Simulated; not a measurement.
# I2Cd4As6, a composed functional: a self-consistent calculation at fixed positions

Program: an electronic-structure code (development build), plane waves with its own PAW datasets. The cell is strained, with displaced atoms. It was generated, and needn't be a real material.

## Input

Lengths are in Å, energies in eV and positions fractional. Keys for the starting density, mixing and convergence are left out.

```yaml
crystal:
  lattice:
    - [4.258418, 4.877734, -0.05535]
    - [4.270179, -4.888076, -0.147324]
    - [1.673486, -0.076721, -7.873288]
  atoms:
    - { symbol: I, position: [0.61415, 0.841659, 0.979735] }
    - { symbol: I, position: [0.869591, 0.64542, 0.492391] }
    - { symbol: Cd, position: [0.118032, 0.858817, 0.00683] }
    - { symbol: Cd, position: [0.849121, 0.209905, 0.467455] }
    - { symbol: Cd, position: [0.619892, 0.359049, 0.939384] }
    - { symbol: Cd, position: [0.349074, 0.657398, 0.384152] }
    - { symbol: As, position: [0.162201, 0.047231, 0.695183] }
    - { symbol: As, position: [0.094834, 0.141944, 0.188185] }
    - { symbol: As, position: [0.00567, 0.451996, 0.941815] }
    - { symbol: As, position: [0.454107, 0.028268, 0.440882] }
    - { symbol: As, position: [0.456871, 0.342106, 0.206845] }
    - { symbol: As, position: [0.32811, 0.439057, 0.738733] }
kpoints:
  mp_grid: { grid: [3, 3, 3], shift: [0.0, 0.5, 0.5] }
magnetization:
  spin_polarized: false
scf:
  occupations: { method: fermi_dirac, width: 0.0309 }
  lower_state_search: "off"
hamiltonian:
  pseudopotentials: { kind: paw }
  xc: { exchange: b88, correlation: pbe }
basis:
  ecutwfc: 420
```

## Result

- Free energy: -77363.6335 eV per cell, -6446.9695 eV per atom (its zero depends on the PAW datasets)
- Energy extrapolated to zero smearing: -77363.6335 eV per cell
- Valence electrons: 204
- k-points at the start of the run: 14
- Spin: not polarised

Electrons near each atom are the smooth valence density's integral over a sphere (radii in Å: I 1.40, Cd 1.40, As 1.40). The spheres may overlap, only waves up to 11 Å⁻¹ are summed, and the values aren't ionic charges.

| Atom | Electrons |
|---|---|
| I 1 | 15.08 |
| I 2 | 15.08 |
| Cd 3 | 18.76 |
| Cd 4 | 18.66 |
| Cd 5 | 19.00 |
| Cd 6 | 18.66 |
| As 7 | 13.87 |
| As 8 | 13.96 |
| As 9 | 14.00 |
| As 10 | 14.01 |
| As 11 | 14.23 |
| As 12 | 13.91 |

Long-wave Fourier components of the smooth valence density, as its integral over the cell times exp(-iG·r), in electrons:

| h k l | d, Å | Re | Im |
|---|---|---|---|
| 0 0 1 | 7.830 | 7.01 | -8.14 |
| 1 0 0 | 6.330 | -1.47 | -18.1 |
| 0 1 0 | 6.319 | -4.50 | -15.3 |
| 0 1 1 | 5.443 | -5.76 | -7.19 |
| 1 0 1 | 5.372 | -0.54 | 7.95 |
| 1 -1 0 | 4.882 | 2.71 | -11.2 |
| 1 0 -1 | 4.570 | 2.63 | -9.87 |
| 0 1 -1 | 4.519 | -5.64 | 7.98 |
| 1 -1 -1 | 4.178 | 7.01 | -22.7 |
| 1 1 0 | 4.150 | 23.0 | -8.94 |
| 1 -1 1 | 4.108 | 21.9 | -15.0 |
| 1 1 1 | 4.077 | 2.83 | -3.75 |
| 0 0 2 | 3.915 | 45.4 | 27.7 |
| 0 1 2 | 3.650 | -4.62 | 7.08 |

This state isn't known to be the ground state.
